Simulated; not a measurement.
# Ir3Ti3Ge3, PBE: a self-consistent calculation at fixed positions

Program: an electronic-structure code (development build), plane waves with its own PAW datasets. The cell is a known structure type with other elements put in, at an estimated volume. It was generated, and needn't be a real material.

## Input

Lengths are in Å, energies in eV and positions fractional. Keys for the starting density, mixing and convergence are left out.

```yaml
crystal:
  lattice:
    - [6.630668, 0.0, 0.0]
    - [-3.315334, 5.742331, 0.0]
    - [0.0, 0.0, 3.715303]
  atoms:
    - { symbol: Ir, position: [0.2585, 0.0, 0.5] }
    - { symbol: Ir, position: [0.7415, 0.7415, 0.5] }
    - { symbol: Ir, position: [0.0, 0.2585, 0.5] }
    - { symbol: Ti, position: [0.5863, 0.0, 0.0] }
    - { symbol: Ti, position: [0.4137, 0.4137, 0.0] }
    - { symbol: Ti, position: [0.0, 0.5863, 0.0] }
    - { symbol: Ge, position: [0.33333, 0.66667, 0.5] }
    - { symbol: Ge, position: [0.66667, 0.33333, 0.5] }
    - { symbol: Ge, position: [0.0, 0.0, 0.0] }
kpoints:
  mp_grid: { grid: [3, 3, 5], shift: [0.0, 0.0, 0.5] }
magnetization:
  spin_polarized: false
scf:
  occupations: { method: gaussian, width: 0.1476 }
  lower_state_search: "off"
hamiltonian:
  pseudopotentials: { kind: paw }
  xc: pbe
basis:
  ecutwfc: 420
```

## Result

- Free energy: -56195.8242 eV per cell, -6243.9805 eV per atom (its zero depends on the PAW datasets)
- Energy extrapolated to zero smearing: -56195.7423 eV per cell
- Valence electrons: 129
- k-points at the start of the run: 9
- Spin: not polarised

Electrons near each atom are the smooth valence density's integral over a sphere (radii in Å: Ir 1.40, Ti 1.40, Ge 1.40). The spheres may overlap, only waves up to 11 Å⁻¹ are summed, and the values aren't ionic charges.

| Atom | Electrons |
|---|---|
| Ir 1 | 16.12 |
| Ir 2 | 16.12 |
| Ir 3 | 16.12 |
| Ti 4 | 10.83 |
| Ti 5 | 10.83 |
| Ti 6 | 10.83 |
| Ge 7 | 13.49 |
| Ge 8 | 13.49 |
| Ge 9 | 13.61 |

Long-wave Fourier components of the smooth valence density, as the integral over the cell of the density times exp(-iG·r), in electrons:

| h k l | d, Å | Re | Im |
|---|---|---|---|
| 0 1 0 | 5.742 | 5.67 | 0.00 |
| 1 0 0 | 5.742 | 5.67 | 0.00 |
| 1 -1 0 | 5.742 | 5.67 | 0.00 |
| 0 0 1 | 3.715 | -21.0 | 0.00 |
| 1 1 0 | 3.315 | 8.83 | -8.04 |
| 1 -2 0 | 3.315 | 8.83 | -8.04 |
| 2 -1 0 | 3.315 | 8.83 | 8.04 |
| 0 1 1 | 3.119 | 5.24 | 0.00 |
| 0 1 -1 | 3.119 | 5.24 | 0.00 |
| 1 0 1 | 3.119 | 5.24 | 0.00 |
| 1 0 -1 | 3.119 | 5.24 | 0.00 |
| 1 -1 1 | 3.119 | 5.24 | 0.00 |
| 1 -1 -1 | 3.119 | 5.24 | 0.00 |
| 0 2 0 | 2.871 | 4.04 | 0.00 |

This state isn't known to be the ground state.
